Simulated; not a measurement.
# Sn2Er2Pt4, PBE: a self-consistent calculation at fixed positions

Program: an electronic-structure code (development build), plane waves with its own PAW datasets. The cell is strained, with displaced atoms. It was generated, and needn't be a real material.

## Input

Lengths are in Å, energies in eV and positions fractional. Keys for the starting density, mixing and convergence are left out.

```yaml
crystal:
  lattice:
    - [2.396204, 3.990054, 0.100441]
    - [-2.214441, 3.885113, -0.074514]
    - [0.347694, 0.029748, 8.868791]
  atoms:
    - { symbol: Sn, position: [0.971464, 0.955501, 0.998809], spin: 0.0 }
    - { symbol: Sn, position: [0.954662, 0.005319, 0.507193], spin: 0.0 }
    - { symbol: Er, position: [0.313675, 0.350903, 0.263482], spin: 3.0 }
    - { symbol: Er, position: [0.673864, 0.62039, 0.761873], spin: 3.0 }
    - { symbol: Pt, position: [0.424471, 0.269338, 0.569126], spin: 0.0 }
    - { symbol: Pt, position: [0.668202, 0.666322, 0.054282], spin: 0.0 }
    - { symbol: Pt, position: [0.357155, 0.323948, 0.88396], spin: 0.0 }
    - { symbol: Pt, position: [0.727773, 0.654404, 0.405423], spin: 0.0 }
kpoints:
  mp_grid: { grid: [5, 5, 2], shift: [0.5, 0.5, 0.5] }
magnetization:
  spin_polarized: true
scf:
  occupations: { method: gaussian, width: 0.043 }
hamiltonian:
  pseudopotentials: { kind: paw }
  xc: pbe
basis:
  ecutwfc: 420
```

## Result

- Free energy: -86318.0768 eV per cell, -10789.7596 eV per atom (its zero depends on the PAW datasets)
- Energy extrapolated to zero smearing: -86318.0711 eV per cell
- Valence electrons: 144
- k-points at the start of the run: 25
- Spin: collinear
- Total spin moment of the cell: about 5.4 μB

Electrons near each atom are the smooth valence density's integral over a sphere (radii in Å: Sn 1.40, Er 1.40, Pt 1.40). The spheres may overlap, only waves up to 11 Å⁻¹ are summed, and the values aren't ionic charges. The spin moments are the program's own, from other spheres that don't overlap.

| Atom | Electrons | Spin moment, μB |
|---|---|---|
| Sn 1 | 12.53 | 0.00 |
| Sn 2 | 12.86 | 0.00 |
| Er 3 | 20.00 | 2.63 |
| Er 4 | 20.14 | 2.68 |
| Pt 5 | 17.38 | 0.00 |
| Pt 6 | 17.19 | 0.01 |
| Pt 7 | 17.12 | 0.01 |
| Pt 8 | 17.18 | 0.01 |

Long-wave Fourier components of the smooth valence density, as its integral over the cell times exp(-iG·r), in electrons:

| h k l | d, Å | Re | Im |
|---|---|---|---|
| 0 0 1 | 8.849 | -1.00 | 3.97 |
| 0 0 2 | 4.425 | 13.2 | 12.3 |
| 1 0 0 | 4.050 | -24.0 | 12.6 |
| 1 1 0 | 3.934 | -21.5 | 9.28 |
| 0 1 0 | 3.893 | -24.5 | -2.20 |
| 1 0 1 | 3.784 | -9.39 | -8.70 |
| 0 1 -1 | 3.649 | -1.69 | 9.52 |
| 1 1 1 | 3.600 | 9.45 | 0.40 |
| 1 1 -1 | 3.590 | -6.67 | -12.3 |
| 1 0 -1 | 3.589 | 9.59 | 6.88 |
| 0 1 1 | 3.483 | -5.00 | 9.25 |
| 1 0 2 | 3.097 | 17.8 | 11.9 |
| 0 1 -2 | 3.019 | 27.5 | 16.1 |
| 0 0 3 | 2.950 | -0.72 | 0.59 |

This state isn't known to be the ground state. An open f shell has many self-consistent states, and a run often ends in a higher one.
